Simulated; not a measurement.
# Y, r2SCAN: a self-consistent calculation at fixed positions

Program: an electronic-structure code (development build), plane waves with its own PAW datasets. The system is an isolated atom, molecule or cluster in a periodic box.

## Input

Lengths are in Å, energies in eV and positions fractional. Keys for the starting density, mixing and convergence are left out.

```yaml
crystal:
  lattice:
    - [11.119588, 0.0, 0.0]
    - [0.0, 11.953191, 0.0]
    - [0.0, 0.0, 10.002861]
  atoms:
    - { symbol: "Y", position: [0.816287, 0.530591, 0.229848] }
kpoints:
  mp_grid: { grid: [1, 1, 1], shift: [0.0, 0.0, 0.0] }
magnetization:
  spin_polarized: false
scf:
  occupations: { method: fermi_dirac }
  lower_state_search: "off"
hamiltonian:
  pseudopotentials: { kind: paw }
  xc: r2scan
basis:
  ecutwfc: 500
```

## Result

- Free energy: -3855.0549 eV per cell, -3855.0549 eV per atom (its zero depends on the PAW datasets)
- Energy extrapolated to zero smearing: -3854.8926 eV per cell
- Valence electrons: 11
- k-points at the start of the run: 1
- Spin: not polarised

Electrons near each atom are the smooth valence density's integral over a sphere (radii in Å: Y 1.40). The spheres may overlap, only waves up to 11 Å⁻¹ are summed, and the values aren't ionic charges.

| Atom | Electrons |
|---|---|
| Y 1 | 8.66 |

Long-wave Fourier components of the smooth valence density, as its integral over the cell times exp(-iG·r), in electrons:

| h k l | d, Å | Re | Im |
|---|---|---|---|
| 0 1 0 | 11.953 | -10.0 | 1.96 |
| 1 0 0 | 11.120 | 4.10 | 9.26 |
| 0 0 1 | 10.003 | 1.26 | -9.86 |
| 1 1 0 | 8.142 | -5.43 | -7.79 |
| 1 -1 0 | 8.142 | -2.11 | -9.26 |
| 0 1 1 | 7.671 | 0.61 | 9.31 |
| 0 1 -1 | 7.671 | -2.92 | -8.85 |
| 1 0 1 | 7.437 | 8.85 | -2.64 |
| 1 0 -1 | 7.437 | -7.91 | 4.77 |
| 1 1 1 | 6.314 | -7.73 | 4.04 |
| 1 1 -1 | 6.314 | 6.47 | -5.85 |
| 1 -1 1 | 6.314 | -8.67 | 0.85 |
| 1 -1 -1 | 6.314 | 8.19 | -3.00 |
| 0 2 0 | 5.977 | 7.90 | -3.20 |

This state isn't known to be the ground state.
